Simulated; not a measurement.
# AsNaO2, r2SCAN: a self-consistent calculation at fixed positions

Program: an electronic-structure code (development build), plane waves with its own PAW datasets. The cell is a known structure type with other elements put in, then strained and with its atoms displaced. It was generated, and needn't be a real material.

## Input

Lengths are in Å, energies in eV and positions fractional. Keys for the starting density, mixing and convergence are left out.

```yaml
crystal:
  lattice:
    - [1.592933, 2.732749, 0.000155]
    - [-1.48293, 2.669238, -0.002041]
    - [-0.032668, -1.802642, 5.646488]
  atoms:
    - { symbol: As, position: [0.593266, 0.489506, 0.523773] }
    - { symbol: Na, position: [0.106463, 0.901607, 0.985485] }
    - { symbol: O, position: [0.208803, 0.269602, 0.697217] }
    - { symbol: O, position: [0.742397, 0.88575, 0.333991] }
kpoints:
  mp_grid: { grid: [7, 7, 3], shift: [0.5, 0.0, 0.0] }
magnetization:
  spin_polarized: false
scf:
  occupations: { method: fermi_dirac, width: 0.068 }
  lower_state_search: "off"
hamiltonian:
  pseudopotentials: { kind: paw }
  xc: r2scan
basis:
  ecutwfc: 500
```

## Result

- Free energy: -7488.6841 eV per cell, -1872.1710 eV per atom (its zero depends on the PAW datasets)
- Energy extrapolated to zero smearing: -7488.6835 eV per cell
- Valence electrons: 36
- k-points at the start of the run: 74
- Spin: not polarised

Electrons near each atom are the smooth valence density's integral over a sphere (radii in Å: As 1.40, Na 1.40, O 0.95). The spheres may overlap, only waves up to 11 Å⁻¹ are summed, and the values aren't ionic charges.

| Atom | Electrons |
|---|---|
| As 1 | 14.99 |
| Na 2 | 8.43 |
| O 3 | 5.83 |
| O 4 | 5.78 |

Long-wave Fourier components of the smooth valence density, as the integral over the cell of the density times exp(-iG·r), in electrons:

| h k l | d, Å | Re | Im |
|---|---|---|---|
| 0 0 1 | 5.646 | -9.57 | 3.11 |
| 0 0 2 | 2.823 | 9.79 | -0.52 |
| 1 0 0 | 2.686 | -1.88 | 1.09 |
| 1 1 -1 | 2.666 | -2.67 | 2.49 |
| 0 1 0 | 2.594 | -1.31 | 1.82 |
| 1 0 -1 | 2.589 | 5.25 | -9.93 |
| 1 1 0 | 2.571 | 7.18 | -2.38 |
| 0 1 -1 | 2.509 | 6.63 | 7.92 |
| 1 0 1 | 2.289 | 17.3 | -8.20 |
| 1 1 -2 | 2.277 | 20.3 | -4.01 |
| 0 1 1 | 2.230 | 16.4 | 0.18 |
| 1 0 -2 | 2.120 | 0.49 | -0.57 |
| 1 1 1 | 2.110 | 4.19 | 2.81 |
| 0 1 -2 | 2.077 | 0.85 | -1.16 |

This state isn't known to be the ground state.
